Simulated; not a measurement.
# BiO9Y4, a composed functional: a self-consistent calculation at fixed positions

Program: an electronic-structure code (development build), plane waves with its own PAW datasets. The system is an isolated atom, molecule or cluster in a periodic box.

## Input

Lengths are in Å, energies in eV and positions fractional. Keys for the starting density, mixing and convergence are left out.

```yaml
crystal:
  lattice:
    - [18.21477, 0.0, 0.0]
    - [0.0, 18.21477, 0.0]
    - [0.0, 0.0, 18.21477]
  atoms:
    - { symbol: Bi, position: [0.5, 0.5, 0.5] }
    - { symbol: O, position: [0.5, 0.395698324, 0.559608163] }
    - { symbol: "Y", position: [0.395698324, 0.395698324, 0.632201295] }
    - { symbol: O, position: [0.395698324, 0.5, 0.559608163] }
    - { symbol: "Y", position: [0.395698324, 0.604301676, 0.632201295] }
    - { symbol: O, position: [0.5, 0.604301676, 0.559608163] }
    - { symbol: O, position: [0.5, 0.395698324, 0.704794426] }
    - { symbol: "Y", position: [0.604301676, 0.395698324, 0.632201295] }
    - { symbol: O, position: [0.604301676, 0.5, 0.559608163] }
    - { symbol: O, position: [0.395698324, 0.5, 0.704794426] }
    - { symbol: "Y", position: [0.604301676, 0.604301676, 0.632201295] }
    - { symbol: O, position: [0.604301676, 0.708603352, 0.559608163] }
    - { symbol: O, position: [0.291396648, 0.604301676, 0.559608163] }
    - { symbol: O, position: [0.395698324, 0.708603352, 0.559608163] }
kpoints:
  mp_grid: { grid: [1, 1, 1], shift: [0.0, 0.0, 0.0] }
magnetization:
  spin_polarized: false
scf:
  occupations: { method: fermi_dirac }
  lower_state_search: "off"
hamiltonian:
  pseudopotentials: { kind: paw }
  xc: { exchange: b88, correlation: none }
total_charge: 1
basis:
  ecutwfc: 420
```

## Result

- Free energy: -32581.9881 eV per cell, -2327.2849 eV per atom (its zero depends on the PAW datasets)
- Energy extrapolated to zero smearing: -32581.6953 eV per cell
- Valence electrons: 112
- k-points at the start of the run: 1
- Spin: not polarised

Electrons near each atom are the smooth valence density's integral over a sphere (radii in Å: Bi 1.40, O 0.95, Y 1.40). The spheres may overlap, only waves up to 11 Å⁻¹ are summed, and the values aren't ionic charges.

| Atom | Electrons |
|---|---|
| Bi 1 | 12.78 |
| O 2 | 5.62 |
| Y 3 | 8.80 |
| O 4 | 5.60 |
| Y 5 | 8.87 |
| O 6 | 5.58 |
| O 7 | 5.46 |
| Y 8 | 8.77 |
| O 9 | 5.62 |
| O 10 | 5.45 |
| Y 11 | 8.79 |
| O 12 | 5.27 |
| O 13 | 5.23 |
| O 14 | 5.22 |

Long-wave Fourier components of the smooth valence density, as its integral over the cell times exp(-iG·r), in electrons:

| h k l | d, Å | Re | Im |
|---|---|---|---|
| 0 0 1 | 18.215 | -85.3 | 57.3 |
| 0 1 0 | 18.215 | -87.7 | 12.2 |
| 1 0 0 | 18.215 | -91.1 | -9.89 |
| 0 1 1 | 12.880 | 64.0 | -58.4 |
| 0 1 -1 | 12.880 | 68.2 | 30.8 |
| 1 0 1 | 12.880 | 75.1 | -39.4 |
| 1 0 -1 | 12.880 | 63.3 | 52.4 |
| 1 1 0 | 12.880 | 75.5 | 2.05 |
| 1 -1 0 | 12.880 | 68.2 | 15.2 |
| 1 1 1 | 10.516 | -62.9 | 40.3 |
| 1 1 -1 | 10.516 | -52.1 | -33.8 |
| 1 -1 1 | 10.516 | -56.4 | 20.4 |
| 1 -1 -1 | 10.516 | -45.4 | -48.4 |
| 0 0 2 | 9.107 | 31.1 | -72.5 |

This state isn't known to be the ground state.
